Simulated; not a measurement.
# SeMg, PBE with spin-orbit coupling: a self-consistent calculation at fixed positions

Program: an electronic-structure code (development build), plane waves with its own PAW datasets. The cell is a known structure type with other elements put in, then strained and with its atoms displaced. It was generated, and needn't be a real material.

## Input

Lengths are in Å, energies in eV and positions fractional. Keys for the starting density, mixing and convergence are left out.

```yaml
crystal:
  lattice:
    - [-0.015819, 2.682061, 2.705368]
    - [2.713271, -0.034449, 2.723998]
    - [2.694019, 2.681438, -0.015197]
  atoms:
    - { symbol: Se, position: [0.49709, 0.463817, 0.502406] }
    - { symbol: Mg, position: [0.976222, 0.043, 0.009767] }
kpoints:
  mp_grid: { grid: [6, 6, 6], shift: [0.0, 0.0, 0.0] }
magnetization:
  noncollinear: true
  spin_orbit: true
scf:
  occupations: { method: cold, width: 0.1207 }
hamiltonian:
  pseudopotentials: { kind: paw_fr }
  xc: pbe
basis:
  ecutwfc: 420
```

## Result

- Free energy: -7395.4247 eV per cell, -3697.7123 eV per atom (its zero depends on the PAW datasets)
- Energy extrapolated to zero smearing: -7395.4247 eV per cell
- Valence electrons: 26
- k-points at the start of the run: 112
- Spin: spinor wavefunctions, with every site's spin moment under 0.01 μB

Electrons near each atom are the smooth valence density's integral over a sphere (radii in Å: Se 1.40, Mg 1.40). The spheres may overlap, only waves up to 11 Å⁻¹ are summed, and the values aren't ionic charges.

| Atom | Electrons |
|---|---|
| Se 1 | 15.24 |
| Mg 2 | 9.00 |

Long-wave Fourier components of the smooth valence density, as its integral over the cell times exp(-iG·r), in electrons:

| h k l | d, Å | Re | Im |
|---|---|---|---|
| 0 1 0 | 3.158 | -4.10 | -4.54 |
| 1 0 0 | 3.129 | -4.17 | 0.88 |
| 0 0 1 | 3.128 | -4.10 | -0.28 |
| 1 1 1 | 3.105 | -3.87 | -3.91 |
| 1 1 0 | 2.722 | 16.6 | 1.65 |
| 0 1 1 | 2.711 | 16.3 | -0.07 |
| 1 0 1 | 2.699 | 16.8 | 0.63 |
| 0 1 -1 | 1.929 | 12.7 | 0.62 |
| 1 -1 0 | 1.925 | 12.4 | 0.75 |
| 1 2 1 | 1.922 | 11.7 | 0.81 |
| 1 0 -1 | 1.920 | 12.9 | 1.42 |
| 2 1 1 | 1.905 | 12.7 | 1.62 |
| 1 1 2 | 1.901 | 12.6 | 0.22 |
| 1 2 0 | 1.648 | -0.92 | -4.78 |

This state isn't known to be the ground state.
